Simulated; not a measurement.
# P8Zr2, a composed functional: a self-consistent calculation at fixed positions

Program: an electronic-structure code (development build), plane waves with its own PAW datasets. The cell is a known structure type with other elements put in, at an estimated volume. It was generated, and needn't be a real material.

## Input

Lengths are in Å, energies in eV and positions fractional. Keys for the starting density, mixing and convergence are left out.

```yaml
crystal:
  lattice:
    - [5.127219, 0.0, 0.0]
    - [0.0, 5.068411, 0.0]
    - [-1.129493, 0.0, 7.415928]
  atoms:
    - { symbol: P, position: [0.7481, 0.2928, 0.7461] }
    - { symbol: P, position: [0.2519, 0.7928, 0.7539] }
    - { symbol: P, position: [0.2519, 0.7072, 0.2539] }
    - { symbol: P, position: [0.7481, 0.2072, 0.2461] }
    - { symbol: P, position: [0.6036, 0.8904, 0.4013] }
    - { symbol: P, position: [0.3964, 0.3904, 0.0987] }
    - { symbol: P, position: [0.3964, 0.1096, 0.5987] }
    - { symbol: P, position: [0.6036, 0.6096, 0.9013] }
    - { symbol: Zr, position: [0.0, 0.0, 0.0] }
    - { symbol: Zr, position: [0.0, 0.5, 0.5] }
kpoints:
  mp_grid: { grid: [4, 4, 3], shift: [0.5, 0.5, 0.5] }
magnetization:
  spin_polarized: false
scf:
  occupations: { method: fermi_dirac, width: 0.0398 }
  lower_state_search: "off"
hamiltonian:
  pseudopotentials: { kind: paw }
  xc: { exchange: b88, correlation: lda }
basis:
  ecutwfc: 420
```

## Result

- Free energy: -14681.7043 eV per cell, -1468.1704 eV per atom (its zero depends on the PAW datasets)
- Energy extrapolated to zero smearing: -14681.6846 eV per cell
- Valence electrons: 64
- k-points at the start of the run: 12
- Spin: not polarised

Electrons near each atom are the smooth valence density's integral over a sphere (radii in Å: P 1.39, Zr 1.40). The spheres may overlap, only waves up to 11 Å⁻¹ are summed, and the values aren't ionic charges.

| Atom | Electrons |
|---|---|
| P 1 | 4.99 |
| P 2 | 4.99 |
| P 3 | 4.99 |
| P 4 | 4.99 |
| P 5 | 4.93 |
| P 6 | 4.93 |
| P 7 | 4.93 |
| P 8 | 4.93 |
| Zr 9 | 10.07 |
| Zr 10 | 10.07 |

Long-wave Fourier components of the smooth valence density, as its integral over the cell times exp(-iG·r), in electrons:

| h k l | d, Å | Re | Im |
|---|---|---|---|
| 1 0 0 | 5.069 | 7.00 | 0.00 |
| 0 1 1 | 4.184 | 8.85 | 0.00 |
| 0 1 -1 | 4.184 | 8.85 | 0.00 |
| 0 0 2 | 3.708 | 7.54 | 0.00 |
| 1 1 0 | 3.584 | 5.86 | 0.00 |
| 1 -1 0 | 3.584 | -5.86 | 0.00 |
| 1 1 -1 | 3.371 | 13.0 | 0.00 |
| 1 -1 -1 | 3.371 | 13.0 | 0.00 |
| 1 0 -2 | 3.234 | 15.2 | 0.00 |
| 1 1 1 | 3.100 | 20.2 | 0.00 |
| 1 -1 1 | 3.100 | 20.2 | 0.00 |
| 0 1 2 | 2.993 | -4.58 | 0.00 |
| 0 1 -2 | 2.993 | 4.58 | 0.00 |
| 1 0 2 | 2.799 | 6.06 | 0.00 |

This state isn't known to be the ground state.
